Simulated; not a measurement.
# Ca2P2Cu2, PBE: a self-consistent calculation at fixed positions

Program: an electronic-structure code (development build), plane waves with its own PAW datasets. The cell is a known structure type with other elements put in, then strained and with its atoms displaced. It was generated, and needn't be a real material.

## Input

Lengths are in Å, energies in eV and positions fractional. Keys for the starting density, mixing and convergence are left out.

```yaml
crystal:
  lattice:
    - [4.084685, -0.015333, 0.043281]
    - [-2.055621, 3.642668, -0.057607]
    - [0.07921, -0.076007, 7.468243]
  atoms:
    - { symbol: Ca, position: [0.004128, 0.995693, 0.002703] }
    - { symbol: Ca, position: [0.011294, 0.991405, 0.495255] }
    - { symbol: P, position: [0.307688, 0.661041, 0.757346] }
    - { symbol: P, position: [0.693737, 0.332479, 0.261359] }
    - { symbol: Cu, position: [0.318057, 0.668387, 0.258775] }
    - { symbol: Cu, position: [0.623933, 0.324047, 0.75778] }
kpoints:
  mp_grid: { grid: [5, 5, 3], shift: [0.5, 0.0, 0.5] }
magnetization:
  spin_polarized: false
scf:
  occupations: { method: fermi_dirac }
  lower_state_search: "off"
hamiltonian:
  pseudopotentials: { kind: paw }
  xc: pbe
basis:
  ecutwfc: 420
```

## Result

- Free energy: -18400.3788 eV per cell, -3066.7298 eV per atom (its zero depends on the PAW datasets)
- Energy extrapolated to zero smearing: -18400.3769 eV per cell
- Valence electrons: 68
- k-points at the start of the run: 38
- Spin: not polarised

Electrons near each atom are the smooth valence density's integral over a sphere (radii in Å: Ca 1.40, P 1.39, Cu 1.40). The spheres may overlap, only waves up to 11 Å⁻¹ are summed, and the values aren't ionic charges.

| Atom | Electrons |
|---|---|
| Ca 1 | 8.52 |
| Ca 2 | 8.52 |
| P 3 | 4.62 |
| P 4 | 4.69 |
| Cu 5 | 18.72 |
| Cu 6 | 18.67 |

Long-wave Fourier components of the smooth valence density, as the integral over the cell of the density times exp(-iG·r), in electrons:

| h k l | d, Å | Re | Im |
|---|---|---|---|
| 0 0 1 | 7.466 | -0.22 | -0.39 |
| 0 0 2 | 3.733 | -23.6 | 4.11 |
| 0 1 0 | 3.634 | -4.46 | 0.12 |
| 1 -1 0 | 3.571 | -4.43 | -3.33 |
| 1 0 0 | 3.550 | -6.54 | -3.86 |
| 0 1 -1 | 3.294 | -22.8 | -1.60 |
| 1 -1 1 | 3.258 | 23.4 | 3.31 |
| 0 1 1 | 3.242 | 23.0 | -1.05 |
| 1 0 1 | 3.216 | -20.4 | -3.47 |
| 1 0 -1 | 3.195 | 20.1 | 6.06 |
| 1 -1 -1 | 3.187 | -22.7 | -4.76 |
| 0 1 -2 | 2.630 | 24.0 | 2.11 |
| 1 -1 2 | 2.618 | 23.7 | -0.30 |
| 1 0 2 | 2.583 | 26.1 | 0.78 |

This state isn't known to be the ground state.
